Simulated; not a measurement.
# F6NaBiCs2, a composed functional: a self-consistent calculation at fixed positions

Program: an electronic-structure code (development build), plane waves with its own PAW datasets. The cell is a known structure type with other elements put in, at an estimated volume, with no exact symmetry. It was generated, and needn't be a real material.

## Input

Lengths are in Å, energies in eV and positions fractional. Keys for the starting density, mixing and convergence are left out.

```yaml
crystal:
  lattice:
    - [-0.01359297, 4.51984858, 4.5364199]
    - [4.5409041, -0.01366367, 4.5364906]
    - [4.52569318, 4.50470835, 0.00154624]
  atoms:
    - { symbol: F, position: [0.761678, 0.234391, 0.223602] }
    - { symbol: F, position: [0.216665, 0.747775, 0.256594] }
    - { symbol: F, position: [0.228377, 0.75955, 0.749207] }
    - { symbol: F, position: [0.749436, 0.238799, 0.779308] }
    - { symbol: F, position: [0.230756, 0.261568, 0.753173] }
    - { symbol: F, position: [0.774563, 0.760497, 0.231152] }
    - { symbol: Na, position: [0.511487, 0.509859, 0.505306] }
    - { symbol: Bi, position: [0.990342, 0.017681, 0.002075] }
    - { symbol: Cs, position: [0.261262, 0.239273, 0.238393] }
    - { symbol: Cs, position: [0.749447, 0.736724, 0.759201] }
kpoints:
  mp_grid: { grid: [4, 4, 4], shift: [0.0, 0.0, 0.0] }
magnetization:
  spin_polarized: false
scf:
  occupations: { method: fermi_dirac, width: 0.0773 }
  lower_state_search: "off"
hamiltonian:
  pseudopotentials: { kind: paw }
  xc: { exchange: r2scan, correlation: pbesol }
basis:
  ecutwfc: 500
```

## Result

- Free energy: -30186.5155 eV per cell, -3018.6515 eV per atom (its zero depends on the PAW datasets)
- Energy extrapolated to zero smearing: -30186.5155 eV per cell
- Valence electrons: 84
- k-points at the start of the run: 36
- Spin: not polarised

Electrons near each atom are the smooth valence density's integral over a sphere (radii in Å: F 0.96, Na 1.40, Bi 1.40, Cs 1.40). The spheres may overlap, only waves up to 11 Å⁻¹ are summed, and the values aren't ionic charges.

| Atom | Electrons |
|---|---|
| F 1 | 6.81 |
| F 2 | 6.76 |
| F 3 | 6.75 |
| F 4 | 6.79 |
| F 5 | 6.76 |
| F 6 | 6.77 |
| Na 7 | 8.31 |
| Bi 8 | 12.96 |
| Cs 9 | 6.70 |
| Cs 10 | 6.70 |

Long-wave Fourier components of the smooth valence density, as its integral over the cell times exp(-iG·r), in electrons:

| h k l | d, Å | Re | Im |
|---|---|---|---|
| 0 1 0 | 5.244 | 4.86 | -0.63 |
| 1 0 0 | 5.244 | 7.77 | 1.24 |
| 1 1 1 | 5.223 | 6.99 | 0.74 |
| 0 0 1 | 5.220 | 7.32 | 0.25 |
| 0 1 1 | 4.540 | 20.6 | -5.40 |
| 1 1 0 | 4.536 | 20.4 | 1.66 |
| 1 0 1 | 4.519 | 20.6 | 1.98 |
| 1 -1 0 | 3.213 | 10.5 | 0.31 |
| 1 2 1 | 3.209 | 10.3 | -1.80 |
| 1 0 -1 | 3.208 | 10.6 | 3.90 |
| 2 1 1 | 3.202 | 10.8 | -0.63 |
| 0 1 -1 | 3.201 | 10.7 | -1.74 |
| 1 1 2 | 3.193 | 10.9 | -3.10 |
| 0 2 1 | 2.741 | -3.05 | -0.91 |

This state isn't known to be the ground state.
